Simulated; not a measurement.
# Pb4Bi4Cl4O8, PBE: a self-consistent calculation at fixed positions

Program: an electronic-structure code (development build), plane waves with its own PAW datasets. The cell is a slab in vacuum. It was generated, and needn't be a real material.

## Input

Lengths are in Å, energies in eV and positions fractional. Keys for the starting density, mixing and convergence are left out.

```yaml
crystal:
  lattice:
    - [6.802479, 0.0, 0.0]
    - [-2.278218, 5.09499, 0.0]
    - [0.0, 0.0, 19.036766]
  atoms:
    - { symbol: Pb, position: [0.74559, 0.389951, 0.182142] }
    - { symbol: Pb, position: [0.7119, 0.377196, 0.470001] }
    - { symbol: Pb, position: [0.22781, 0.61389, 0.036066] }
    - { symbol: Pb, position: [0.191665, 0.620459, 0.326456] }
    - { symbol: Bi, position: [0.163783, 0.110255, 0.179812] }
    - { symbol: Bi, position: [0.126147, 0.091975, 0.470382] }
    - { symbol: Bi, position: [0.816615, 0.916355, 0.03701] }
    - { symbol: Bi, position: [0.781568, 0.914249, 0.324991] }
    - { symbol: Cl, position: [0.477863, 0.753108, 0.18331] }
    - { symbol: Cl, position: [0.442272, 0.750346, 0.470394] }
    - { symbol: Cl, position: [0.492863, 0.244776, 0.03429] }
    - { symbol: Cl, position: [0.454284, 0.249453, 0.325225] }
    - { symbol: O, position: [0.972494, 0.746407, 0.252895] }
    - { symbol: O, position: [0.931559, 0.746662, 0.542752] }
    - { symbol: O, position: [0.992034, 0.248895, 0.110775] }
    - { symbol: O, position: [0.95423, 0.261914, 0.396151] }
    - { symbol: O, position: [0.979012, 0.255955, 0.253673] }
    - { symbol: O, position: [0.933606, 0.248103, 0.5431] }
    - { symbol: O, position: [0.986768, 0.75616, 0.109378] }
    - { symbol: O, position: [0.952307, 0.739927, 0.396901] }
kpoints:
  mp_grid: { grid: [3, 4, 1], shift: [0.0, 0.0, 0.0] }
magnetization:
  spin_polarized: false
scf:
  occupations: { method: fermi_dirac }
  lower_state_search: "off"
hamiltonian:
  pseudopotentials: { kind: paw }
  xc: pbe
basis:
  ecutwfc: 420
```

## Result

- Free energy: -106067.1679 eV per cell, -5303.3584 eV per atom (its zero depends on the PAW datasets)
- Energy extrapolated to zero smearing: -106067.0321 eV per cell
- Valence electrons: 192
- k-points at the start of the run: 7
- Spin: not polarised

Electrons near each atom are the smooth valence density's integral over a sphere (radii in Å: Pb 1.40, Bi 1.40, Cl 1.28, O 0.95). The spheres may overlap, only waves up to 11 Å⁻¹ are summed, and the values aren't ionic charges.

| Atom | Electrons |
|---|---|
| Pb 1 | 11.86 |
| Pb 2 | 11.82 |
| Pb 3 | 11.76 |
| Pb 4 | 11.91 |
| Bi 5 | 12.75 |
| Bi 6 | 12.65 |
| Bi 7 | 12.71 |
| Bi 8 | 12.68 |
| Cl 9 | 6.18 |
| Cl 10 | 6.15 |
| Cl 11 | 6.15 |
| Cl 12 | 6.19 |
| O 13 | 5.61 |
| O 14 | 5.36 |
| O 15 | 5.66 |
| O 16 | 5.62 |
| O 17 | 5.64 |
| O 18 | 5.37 |
| O 19 | 5.61 |
| O 20 | 5.61 |

Long-wave Fourier components of the smooth valence density, as the integral over the cell of the density times exp(-iG·r), in electrons:

| h k l | d, Å | Re | Im |
|---|---|---|---|
| 0 0 1 | 19.037 | -14.0 | -101 |
| 0 0 2 | 9.518 | 23.4 | -6.60 |
| 0 0 3 | 6.346 | -9.48 | -23.4 |
| 1 0 0 | 6.210 | 45.6 | 10.1 |
| 1 0 1 | 5.904 | -7.26 | -30.0 |
| 1 0 -1 | 5.904 | -12.9 | 15.9 |
| 1 0 2 | 5.201 | 3.21 | -2.47 |
| 1 0 -2 | 5.201 | 2.74 | 8.15 |
| 0 1 0 | 5.095 | 5.65 | -1.76 |
| 1 -1 0 | 5.087 | 7.45 | 2.58 |
| 0 1 1 | 4.922 | -0.17 | 5.07 |
| 0 1 -1 | 4.922 | 1.34 | 9.96 |
| 1 -1 1 | 4.914 | 1.72 | 4.53 |
| 1 -1 -1 | 4.914 | -1.04 | 10.9 |

This state isn't known to be the ground state.
